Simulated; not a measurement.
# Sm4Zn2, r2SCAN: a self-consistent calculation at fixed positions

Program: an electronic-structure code (development build), plane waves with its own PAW datasets. The cell is a known structure type with other elements put in, at an estimated volume. It was generated, and needn't be a real material.

## Input

Lengths are in Å, energies in eV and positions fractional. Keys for the starting density, mixing and convergence are left out.

```yaml
crystal:
  lattice:
    - [0.0, 0.0, 5.606127]
    - [3.777177, -3.777177, 2.803063]
    - [3.777177, 3.777177, -2.803063]
  atoms:
    - { symbol: Sm, position: [0.667, 0.5, 0.834] }
    - { symbol: Sm, position: [0.167, 0.166, 0.5] }
    - { symbol: Sm, position: [0.333, 0.5, 0.166] }
    - { symbol: Sm, position: [0.833, 0.834, 0.5] }
    - { symbol: Zn, position: [0.25, 0.0, 0.0] }
    - { symbol: Zn, position: [0.75, 0.0, 0.0] }
kpoints:
  mp_grid: { grid: [4, 4, 4], shift: [0.0, 0.5, 0.5] }
magnetization:
  spin_polarized: false
scf:
  occupations: { method: cold, width: 0.0179 }
hamiltonian:
  pseudopotentials: { kind: paw }
  xc: r2scan
basis:
  ecutwfc: 500
```

## Result

- Free energy: -39664.0560 eV per cell, -6610.6760 eV per atom (its zero depends on the PAW datasets)
- Energy extrapolated to zero smearing: -39664.0556 eV per cell
- Valence electrons: 88
- k-points at the start of the run: 11
- Spin: not polarised

Electrons near each atom are the smooth valence density's integral over a sphere (radii in Å: Sm 1.40, Zn 1.40). The spheres may overlap, only waves up to 11 Å⁻¹ are summed, and the values aren't ionic charges.

| Atom | Electrons |
|---|---|
| Sm 1 | 13.76 |
| Sm 2 | 13.76 |
| Sm 3 | 13.76 |
| Sm 4 | 13.76 |
| Zn 5 | 11.31 |
| Zn 6 | 11.31 |

Long-wave Fourier components of the smooth valence density, as its integral over the cell times exp(-iG·r), in electrons:

| h k l | d, Å | Re | Im |
|---|---|---|---|
| 0 0 1 | 5.342 | 8.57 | 0.00 |
| 0 1 0 | 5.342 | 8.57 | 0.00 |
| 0 1 1 | 3.777 | -2.23 | 0.00 |
| 0 1 -1 | 3.777 | -2.23 | 0.00 |
| 1 0 -2 | 2.894 | 25.0 | 0.00 |
| 1 1 1 | 2.894 | 25.0 | 0.00 |
| 1 1 -2 | 2.894 | -25.0 | 0.00 |
| 1 2 0 | 2.894 | -25.0 | 0.00 |
| 1 2 -1 | 2.894 | 25.0 | 0.00 |
| 1 -1 -1 | 2.894 | -25.0 | 0.00 |
| 1 0 1 | 2.894 | -25.0 | 0.00 |
| 1 -1 0 | 2.894 | 25.0 | 0.00 |
| 2 1 -1 | 2.803 | 16.0 | 0.00 |
| 0 0 2 | 2.671 | 23.3 | 0.00 |

A later search on this cell and these settings reached a state 1.9 meV per atom lower, so the state above isn't the ground state.
